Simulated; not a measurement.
# ReO3, PBE: a self-consistent calculation at fixed positions

Program: an electronic-structure code (development build), plane waves with its own PAW datasets. The cell matches entry 1010031 of the Crystallography Open Database, at 0.987 times its volume per atom.

## Input

Lengths are in Å, energies in eV and positions fractional. Keys for the starting density, mixing and convergence are left out.

```yaml
crystal:
  lattice:
    - [3.717581, 0.0, 0.0]
    - [0.0, 3.717581, 0.0]
    - [0.0, 0.0, 3.717581]
  atoms:
    - { symbol: Re, position: [0.0, 0.0, 0.0] }
    - { symbol: O, position: [0.5, 0.0, 0.0] }
    - { symbol: O, position: [0.0, 0.5, 0.0] }
    - { symbol: O, position: [0.0, 0.0, 0.5] }
kpoints:
  mp_grid: { grid: [5, 5, 5], shift: [0.5, 0.5, 0.5] }
magnetization:
  spin_polarized: false
scf:
  occupations: { method: gaussian, width: 0.237 }
  lower_state_search: "off"
hamiltonian:
  pseudopotentials: { kind: paw }
  xc: pbe
basis:
  ecutwfc: 420
```

## Result

- Free energy: -12569.7144 eV per cell, -3142.4286 eV per atom (its zero depends on the PAW datasets)
- Energy extrapolated to zero smearing: -12569.7067 eV per cell
- Valence electrons: 33
- k-points at the start of the run: 10
- Spin: not polarised

Electrons near each atom are the smooth valence density's integral over a sphere (radii in Å: Re 1.40, O 0.95). The spheres may overlap, only waves up to 11 Å⁻¹ are summed, and the values aren't ionic charges.

| Atom | Electrons |
|---|---|
| Re 1 | 15.19 |
| O 2 | 5.84 |
| O 3 | 5.84 |
| O 4 | 5.84 |

Long-wave Fourier components of the smooth valence density, as its integral over the cell times exp(-iG·r), in electrons:

| h k l | d, Å | Re | Im |
|---|---|---|---|
| 0 0 1 | 3.718 | 14.5 | 0.00 |
| 0 1 0 | 3.718 | 14.5 | 0.00 |
| 1 0 0 | 3.718 | 14.5 | 0.00 |
| 0 1 1 | 2.629 | 2.82 | 0.00 |
| 0 1 -1 | 2.629 | 2.82 | 0.00 |
| 1 0 1 | 2.629 | 2.82 | 0.00 |
| 1 0 -1 | 2.629 | 2.82 | 0.00 |
| 1 1 0 | 2.629 | 2.82 | 0.00 |
| 1 -1 0 | 2.629 | 2.82 | 0.00 |
| 1 1 1 | 2.146 | -4.76 | 0.00 |
| 1 1 -1 | 2.146 | -4.76 | 0.00 |
| 1 -1 1 | 2.146 | -4.76 | 0.00 |
| 1 -1 -1 | 2.146 | -4.76 | 0.00 |
| 0 0 2 | 1.859 | 12.1 | 0.00 |

This state isn't known to be the ground state.
